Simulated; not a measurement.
# Ca2Pd6O8, PBE: a self-consistent calculation at fixed positions

Program: an electronic-structure code (development build), plane waves with its own PAW datasets. The cell is strained, with displaced atoms. It was generated, and needn't be a real material.

## Input

Lengths are in Å, energies in eV and positions fractional. Keys for the starting density, mixing and convergence are left out.

```yaml
crystal:
  lattice:
    - [5.851448, -0.03517, -0.008094]
    - [-0.03517, 5.721148, 0.016131]
    - [-0.008094, 0.016131, 5.727952]
  atoms:
    - { symbol: Ca, position: [0.981639, 0.005935, 0.007124] }
    - { symbol: Ca, position: [0.49975, 0.493823, 0.492421] }
    - { symbol: Pd, position: [0.25041, 0.007827, 0.488408] }
    - { symbol: Pd, position: [0.500801, 0.756105, 0.004751] }
    - { symbol: Pd, position: [0.729441, 0.003453, 0.498031] }
    - { symbol: Pd, position: [0.478273, 0.247589, 0.001635] }
    - { symbol: Pd, position: [0.003871, 0.506432, 0.746197] }
    - { symbol: Pd, position: [0.985359, 0.505463, 0.25894] }
    - { symbol: O, position: [0.238294, 0.230604, 0.242889] }
    - { symbol: O, position: [0.263848, 0.755944, 0.754715] }
    - { symbol: O, position: [0.769728, 0.747157, 0.266] }
    - { symbol: O, position: [0.760801, 0.246109, 0.760228] }
    - { symbol: O, position: [0.738746, 0.764585, 0.748111] }
    - { symbol: O, position: [0.750723, 0.255447, 0.252465] }
    - { symbol: O, position: [0.235843, 0.233739, 0.74577] }
    - { symbol: O, position: [0.243382, 0.726373, 0.244774] }
kpoints:
  mp_grid: { grid: [3, 3, 3], shift: [0.0, 0.0, 0.5] }
magnetization:
  spin_polarized: false
scf:
  occupations: { method: fermi_dirac }
  lower_state_search: "off"
hamiltonian:
  pseudopotentials: { kind: paw }
  xc: pbe
basis:
  ecutwfc: 420
```

## Result

- Free energy: -50007.9765 eV per cell, -3125.4985 eV per atom (its zero depends on the PAW datasets)
- Energy extrapolated to zero smearing: -50007.9256 eV per cell
- Valence electrons: 176
- k-points at the start of the run: 14
- Spin: not polarised

Electrons near each atom are the smooth valence density's integral over a sphere (radii in Å: Ca 1.40, Pd 1.40, O 0.95). The spheres may overlap, only waves up to 11 Å⁻¹ are summed, and the values aren't ionic charges.

| Atom | Electrons |
|---|---|
| Ca 1 | 8.62 |
| Ca 2 | 8.54 |
| Pd 3 | 17.71 |
| Pd 4 | 17.54 |
| Pd 5 | 17.70 |
| Pd 6 | 17.50 |
| Pd 7 | 17.43 |
| Pd 8 | 17.84 |
| O 9 | 5.73 |
| O 10 | 5.65 |
| O 11 | 5.73 |
| O 12 | 5.64 |
| O 13 | 5.67 |
| O 14 | 5.70 |
| O 15 | 5.67 |
| O 16 | 5.67 |

Long-wave Fourier components of the smooth valence density, as its integral over the cell times exp(-iG·r), in electrons:

| h k l | d, Å | Re | Im |
|---|---|---|---|
| 1 0 0 | 5.851 | -0.69 | -0.19 |
| 0 0 1 | 5.728 | -1.09 | -2.64 |
| 0 1 0 | 5.721 | 1.82 | -0.58 |
| 1 -1 0 | 4.116 | -14.3 | -0.30 |
| 1 0 -1 | 4.099 | -13.9 | -1.19 |
| 1 0 1 | 4.088 | -12.5 | -2.25 |
| 1 1 0 | 4.066 | -18.7 | -0.69 |
| 0 1 1 | 4.059 | -11.9 | 0.81 |
| 0 1 -1 | 4.036 | -12.0 | -0.15 |
| 1 -1 -1 | 3.352 | 6.16 | 2.22 |
| 1 -1 1 | 3.333 | -1.32 | 0.84 |
| 1 1 1 | 3.319 | 0.93 | -0.43 |
| 1 1 -1 | 3.312 | 2.14 | 0.59 |
| 2 0 0 | 2.926 | -0.68 | 3.03 |

This state isn't known to be the ground state.
